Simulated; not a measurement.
# Re2Pb2Cl2O7, LDA: a self-consistent calculation at fixed positions

Program: an electronic-structure code (development build), plane waves with its own PAW datasets. The cell is a crystal's, with a point defect. It was generated, and needn't be a real material.

## Input

Lengths are in Å, energies in eV and positions fractional. Keys for the starting density, mixing and convergence are left out.

```yaml
crystal:
  lattice:
    - [5.466459, -0.084916, -0.057424]
    - [-0.141112, 9.350248, 0.131726]
    - [-0.045147, 0.06232, 4.458546]
  atoms:
    - { symbol: Re, position: [0.002865, 0.133961, 0.247977] }
    - { symbol: Re, position: [0.502211, 0.869584, 0.749109] }
    - { symbol: Pb, position: [0.503888, 0.319397, 0.716863] }
    - { symbol: Pb, position: [6.3e-05, 0.673528, 0.210732] }
    - { symbol: Cl, position: [0.503359, 0.5369, 0.166896] }
    - { symbol: Cl, position: [0.005585, 0.462171, 0.665948] }
    - { symbol: O, position: [0.995938, 0.954761, 0.138945] }
    - { symbol: O, position: [0.500607, 0.043761, 0.647334] }
    - { symbol: O, position: [0.253042, 0.22114, 0.137938] }
    - { symbol: O, position: [0.747788, 0.223693, 0.139553] }
    - { symbol: O, position: [0.749736, 0.774829, 0.641223] }
    - { symbol: O, position: [0.004448, 0.131496, 0.627665] }
    - { symbol: O, position: [0.498913, 0.869696, 0.116377] }
kpoints:
  mp_grid: { grid: [4, 2, 4], shift: [0.5, 0.0, 0.5] }
magnetization:
  spin_polarized: false
scf:
  occupations: { method: gaussian, width: 0.0856 }
  lower_state_search: "off"
hamiltonian:
  pseudopotentials: { kind: paw }
  xc: lda
basis:
  ecutwfc: 420
```

## Result

- Free energy: -50392.7855 eV per cell, -3876.3681 eV per atom (its zero depends on the PAW datasets)
- Energy extrapolated to zero smearing: -50392.7855 eV per cell
- Valence electrons: 114
- k-points at the start of the run: 16
- Spin: not polarised

Electrons near each atom are the smooth valence density's integral over a sphere (radii in Å: Re 1.40, Pb 1.40, Cl 1.28, O 0.95). The spheres may overlap, only waves up to 11 Å⁻¹ are summed, and the values aren't ionic charges.

| Atom | Electrons |
|---|---|
| Re 1 | 16.15 |
| Re 2 | 15.58 |
| Pb 3 | 11.76 |
| Pb 4 | 11.74 |
| Cl 5 | 6.16 |
| Cl 6 | 6.16 |
| O 7 | 5.69 |
| O 8 | 5.79 |
| O 9 | 5.87 |
| O 10 | 5.79 |
| O 11 | 5.73 |
| O 12 | 5.77 |
| O 13 | 5.82 |

Long-wave Fourier components of the smooth valence density, as its integral over the cell times exp(-iG·r), in electrons:

| h k l | d, Å | Re | Im |
|---|---|---|---|
| 0 1 0 | 9.344 | 16.7 | -6.13 |
| 1 0 0 | 5.464 | -0.21 | 5.60 |
| 1 -1 0 | 4.780 | 4.77 | 5.84 |
| 0 2 0 | 4.672 | -11.9 | -2.23 |
| 1 1 0 | 4.656 | -6.01 | -4.36 |
| 0 0 1 | 4.457 | 4.31 | -3.30 |
| 0 1 1 | 4.066 | -0.11 | 2.48 |
| 0 1 -1 | 3.980 | 1.87 | 2.01 |
| 1 -2 0 | 3.605 | 2.35 | 28.3 |
| 1 2 0 | 3.499 | -1.90 | -36.9 |
| 1 0 -1 | 3.488 | 2.54 | 25.5 |
| 1 0 1 | 3.420 | -5.00 | -30.6 |
| 1 -1 -1 | 3.312 | 1.26 | 9.99 |
| 0 2 1 | 3.270 | -28.7 | 5.08 |

This state isn't known to be the ground state.
